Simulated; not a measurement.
# P2Ni2Y, PBE: a self-consistent calculation at fixed positions

Program: an electronic-structure code (development build), plane waves with its own PAW datasets. The cell is strained, with displaced atoms. It was generated, and needn't be a real material.

## Input

Lengths are in Å, energies in eV and positions fractional. Keys for the starting density, mixing and convergence are left out.

```yaml
crystal:
  lattice:
    - [-0.01464, 3.890282, -0.017532]
    - [3.947749, -0.01464, 0.007063]
    - [1.958014, 1.95902, -4.709973]
  atoms:
    - { symbol: P, position: [0.37501, 0.375805, 0.246647] }
    - { symbol: P, position: [0.62281, 0.6241, 0.760342] }
    - { symbol: Ni, position: [0.733738, 0.250093, 0.50107] }
    - { symbol: Ni, position: [0.252943, 0.75323, 0.493631] }
    - { symbol: "Y", position: [0.99516, 0.988327, 0.007882] }
kpoints:
  mp_grid: { grid: [5, 5, 4], shift: [0.0, 0.0, 0.5] }
magnetization:
  spin_polarized: false
scf:
  occupations: { method: fermi_dirac }
  lower_state_search: "off"
hamiltonian:
  pseudopotentials: { kind: paw }
  xc: pbe
basis:
  ecutwfc: 420
```

## Result

- Free energy: -17044.6120 eV per cell, -3408.9224 eV per atom (its zero depends on the PAW datasets)
- Energy extrapolated to zero smearing: -17044.5858 eV per cell
- Valence electrons: 57
- k-points at the start of the run: 50
- Spin: not polarised

Electrons near each atom are the smooth valence density's integral over a sphere (radii in Å: P 1.39, Ni 1.38, Y 1.40). The spheres may overlap, only waves up to 11 Å⁻¹ are summed, and the values aren't ionic charges.

| Atom | Electrons |
|---|---|
| P 1 | 5.01 |
| P 2 | 4.94 |
| Ni 3 | 18.09 |
| Ni 4 | 18.09 |
| Y 5 | 8.95 |

Long-wave Fourier components of the smooth valence density, as its integral over the cell times exp(-iG·r), in electrons:

| h k l | d, Å | Re | Im |
|---|---|---|---|
| 0 0 1 | 4.705 | -23.8 | -0.93 |
| 0 1 0 | 3.645 | 3.15 | 0.48 |
| 0 1 1 | 3.636 | 3.16 | 0.24 |
| 1 0 1 | 3.606 | 3.85 | -0.01 |
| 1 0 0 | 3.584 | 1.07 | 0.10 |
| 1 -1 0 | 2.781 | -18.5 | -1.57 |
| 1 1 1 | 2.761 | -18.5 | -1.05 |
| 0 1 -1 | 2.460 | 4.55 | 0.55 |
| 1 0 2 | 2.452 | 4.96 | -0.35 |
| 0 1 2 | 2.451 | 4.39 | -0.18 |
| 1 0 -1 | 2.431 | 7.26 | 0.41 |
| 1 -1 1 | 2.404 | 27.9 | 1.31 |
| 1 1 2 | 2.385 | 27.8 | 1.57 |
| 1 -1 -1 | 2.385 | 27.7 | 0.88 |

This state isn't known to be the ground state.
